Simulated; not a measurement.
# Cs2PdC2, r2SCAN: a self-consistent calculation at fixed positions

Program: an electronic-structure code (development build), plane waves with its own PAW datasets. The cell matches entry 1526416 of the Crystallography Open Database, at 0.998 times its volume per atom.

## Input

Lengths are in Å, energies in eV and positions fractional. Keys for the starting density, mixing and convergence are left out.

```yaml
crystal:
  lattice:
    - [2.809891, 4.866873, 0.0]
    - [-2.809891, 4.866873, 0.0]
    - [0.0, 0.0, 5.294002]
  atoms:
    - { symbol: Cs, position: [0.3333, 0.3334, 0.2736] }
    - { symbol: Cs, position: [0.6667, 0.6666, 0.7264] }
    - { symbol: Pd, position: [0.0, 0.0, 0.0] }
    - { symbol: C, position: [0.0, 0.0, 0.3811] }
    - { symbol: C, position: [0.0, 0.0, 0.6189] }
kpoints:
  mp_grid: { grid: [4, 4, 4], shift: [0.0, 0.0, 0.5] }
magnetization:
  spin_polarized: false
scf:
  occupations: { method: fermi_dirac, width: 0.1231 }
  lower_state_search: "off"
hamiltonian:
  pseudopotentials: { kind: paw }
  xc: r2scan
basis:
  ecutwfc: 500
```

## Result

- Free energy: -18861.2061 eV per cell, -3772.2412 eV per atom (its zero depends on the PAW datasets)
- Energy extrapolated to zero smearing: -18861.2060 eV per cell
- Valence electrons: 44
- k-points at the start of the run: 20
- Spin: not polarised

Electrons near each atom are the smooth valence density's integral over a sphere (radii in Å: Cs 1.40, Pd 1.40, C 1.06). The spheres may overlap, only waves up to 11 Å⁻¹ are summed, and the values aren't ionic charges.

| Atom | Electrons |
|---|---|
| Cs 1 | 6.69 |
| Cs 2 | 6.69 |
| Pd 3 | 17.56 |
| C 4 | 4.28 |
| C 5 | 4.28 |

Long-wave Fourier components of the smooth valence density, as its integral over the cell times exp(-iG·r), in electrons:

| h k l | d, Å | Re | Im |
|---|---|---|---|
| 0 0 1 | 5.294 | 8.77 | 0.00 |
| 0 1 0 | 4.867 | 16.3 | 0.00 |
| 1 1 0 | 4.867 | 16.4 | 0.00 |
| 1 0 0 | 4.867 | 16.4 | 0.00 |
| 0 1 1 | 3.583 | 2.74 | 0.00 |
| 0 1 -1 | 3.583 | 16.7 | 0.00 |
| 1 1 1 | 3.583 | 16.7 | 0.00 |
| 1 1 -1 | 3.583 | 2.74 | 0.00 |
| 1 0 1 | 3.583 | 2.74 | 0.00 |
| 1 0 -1 | 3.583 | 16.7 | 0.00 |
| 1 2 0 | 2.810 | 20.4 | 0.00 |
| 1 -1 0 | 2.810 | 20.4 | 0.00 |
| 2 1 0 | 2.810 | 20.4 | 0.00 |
| 0 0 2 | 2.647 | 6.66 | 0.00 |

This state isn't known to be the ground state.
